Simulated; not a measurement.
# Al4I2La4, PBE: a self-consistent calculation at fixed positions

Program: an electronic-structure code (development build), plane waves with its own PAW datasets. The cell is strained, with displaced atoms. It was generated, and needn't be a real material.

## Input

Lengths are in Å, energies in eV and positions fractional. Keys for the starting density, mixing and convergence are left out.

```yaml
crystal:
  lattice:
    - [4.331925, -0.063154, -0.052712]
    - [-2.220655, 3.905963, -0.038494]
    - [-0.212268, -0.301546, 17.865628]
  atoms:
    - { symbol: Al, position: [0.665072, 0.36097, 0.007671] }
    - { symbol: Al, position: [0.321857, 0.660413, 0.512416] }
    - { symbol: Al, position: [0.641468, 0.305858, 0.505107] }
    - { symbol: Al, position: [0.351661, 0.684834, 0.995424] }
    - { symbol: I, position: [0.333111, 0.662079, 0.247764] }
    - { symbol: I, position: [0.660299, 0.340677, 0.759705] }
    - { symbol: La, position: [0.015206, 0.99512, 0.113714] }
    - { symbol: La, position: [0.017672, 0.98957, 0.619973] }
    - { symbol: La, position: [0.955707, 0.917513, 0.384479] }
    - { symbol: La, position: [0.015248, 0.024127, 0.875496] }
kpoints:
  mp_grid: { grid: [5, 5, 1], shift: [0.5, 0.5, 0.5] }
magnetization:
  spin_polarized: false
scf:
  occupations: { method: fermi_dirac }
  lower_state_search: "off"
hamiltonian:
  pseudopotentials: { kind: paw }
  xc: pbe
basis:
  ecutwfc: 420
```

## Result

- Free energy: -42183.8266 eV per cell, -4218.3827 eV per atom (its zero depends on the PAW datasets)
- Energy extrapolated to zero smearing: -42183.7482 eV per cell
- Valence electrons: 90
- k-points at the start of the run: 13
- Spin: not polarised

Electrons near each atom are the smooth valence density's integral over a sphere (radii in Å: Al 1.40, I 1.40, La 1.40). The spheres may overlap, only waves up to 11 Å⁻¹ are summed, and the values aren't ionic charges.

| Atom | Electrons |
|---|---|
| Al 1 | 2.23 |
| Al 2 | 2.24 |
| Al 3 | 2.23 |
| Al 4 | 2.21 |
| I 5 | 15.13 |
| I 6 | 15.15 |
| La 7 | 8.22 |
| La 8 | 8.22 |
| La 9 | 8.17 |
| La 10 | 8.20 |

Long-wave Fourier components of the smooth valence density, as the integral over the cell of the density times exp(-iG·r), in electrons:

| h k l | d, Å | Re | Im |
|---|---|---|---|
| 0 0 1 | 17.854 | 1.13 | 0.98 |
| 0 0 2 | 8.927 | -18.0 | 0.87 |
| 0 0 3 | 5.951 | -3.57 | -0.63 |
| 0 0 4 | 4.463 | 5.58 | -4.32 |
| 0 1 0 | 3.872 | 6.74 | 2.72 |
| 1 -1 0 | 3.827 | 9.10 | -3.15 |
| 0 1 -1 | 3.811 | -22.8 | -3.64 |
| 0 1 1 | 3.757 | 22.1 | -2.33 |
| 1 -1 -1 | 3.746 | -20.3 | -0.26 |
| 1 -1 1 | 3.738 | 20.1 | 1.88 |
| 1 0 0 | 3.733 | 6.79 | -0.49 |
| 1 0 -1 | 3.682 | 18.2 | -0.83 |
| 1 0 1 | 3.626 | -18.8 | -0.71 |
| 0 1 -2 | 3.597 | 12.0 | 1.37 |

This state isn't known to be the ground state.
